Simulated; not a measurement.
# SnPdSc, r2SCAN: a self-consistent calculation at fixed positions

Program: an electronic-structure code (development build), plane waves with its own PAW datasets. The cell is a known structure type with other elements put in, then strained and with its atoms displaced. It was generated, and needn't be a real material.

## Input

Lengths are in Å, energies in eV and positions fractional. Keys for the starting density, mixing and convergence are left out.

```yaml
crystal:
  lattice:
    - [0.00402, 3.186946, 3.189724]
    - [3.200688, -0.004023, 3.197767]
    - [3.204118, 3.198419, -0.007454]
  atoms:
    - { symbol: Sn, position: [0.966451, 0.033584, 0.011468] }
    - { symbol: Pd, position: [0.779099, 0.748226, 0.73763] }
    - { symbol: Sc, position: [0.484737, 0.46941, 0.539519] }
kpoints:
  mp_grid: { grid: [5, 5, 5], shift: [0.5, 0.5, 0.0] }
magnetization:
  spin_polarized: false
scf:
  occupations: { method: fermi_dirac, width: 0.0103 }
  lower_state_search: "off"
hamiltonian:
  pseudopotentials: { kind: paw }
  xc: r2scan
basis:
  ecutwfc: 500
```

## Result

- Free energy: -15167.3515 eV per cell, -5055.7838 eV per atom (its zero depends on the PAW datasets)
- Energy extrapolated to zero smearing: -15167.3510 eV per cell
- Valence electrons: 43
- k-points at the start of the run: 63
- Spin: not polarised

Electrons near each atom are the smooth valence density's integral over a sphere (radii in Å: Sn 1.40, Pd 1.40, Sc 1.40). The spheres may overlap, only waves up to 11 Å⁻¹ are summed, and the values aren't ionic charges.

| Atom | Electrons |
|---|---|
| Sn 1 | 12.39 |
| Pd 2 | 17.54 |
| Sc 3 | 9.48 |

Long-wave Fourier components of the smooth valence density, as its integral over the cell times exp(-iG·r), in electrons:

| h k l | d, Å | Re | Im |
|---|---|---|---|
| 0 0 1 | 3.701 | 1.39 | 14.5 |
| 0 1 0 | 3.696 | 2.05 | 10.0 |
| 1 1 1 | 3.689 | 0.98 | -14.4 |
| 1 0 0 | 3.683 | 4.56 | 14.5 |
| 0 1 1 | 3.200 | 2.64 | -3.86 |
| 1 1 0 | 3.197 | 2.83 | 3.97 |
| 1 0 1 | 3.195 | 2.84 | 1.47 |
| 0 1 -1 | 2.265 | 19.0 | 0.61 |
| 1 1 2 | 2.264 | 19.4 | -2.01 |
| 1 2 1 | 2.262 | 19.1 | -1.32 |
| 1 0 -1 | 2.262 | 18.7 | 1.06 |
| 1 -1 0 | 2.258 | 18.7 | 0.35 |
| 2 1 1 | 2.255 | 19.0 | -0.90 |
| 0 1 2 | 1.931 | 2.11 | -7.32 |

This state isn't known to be the ground state.
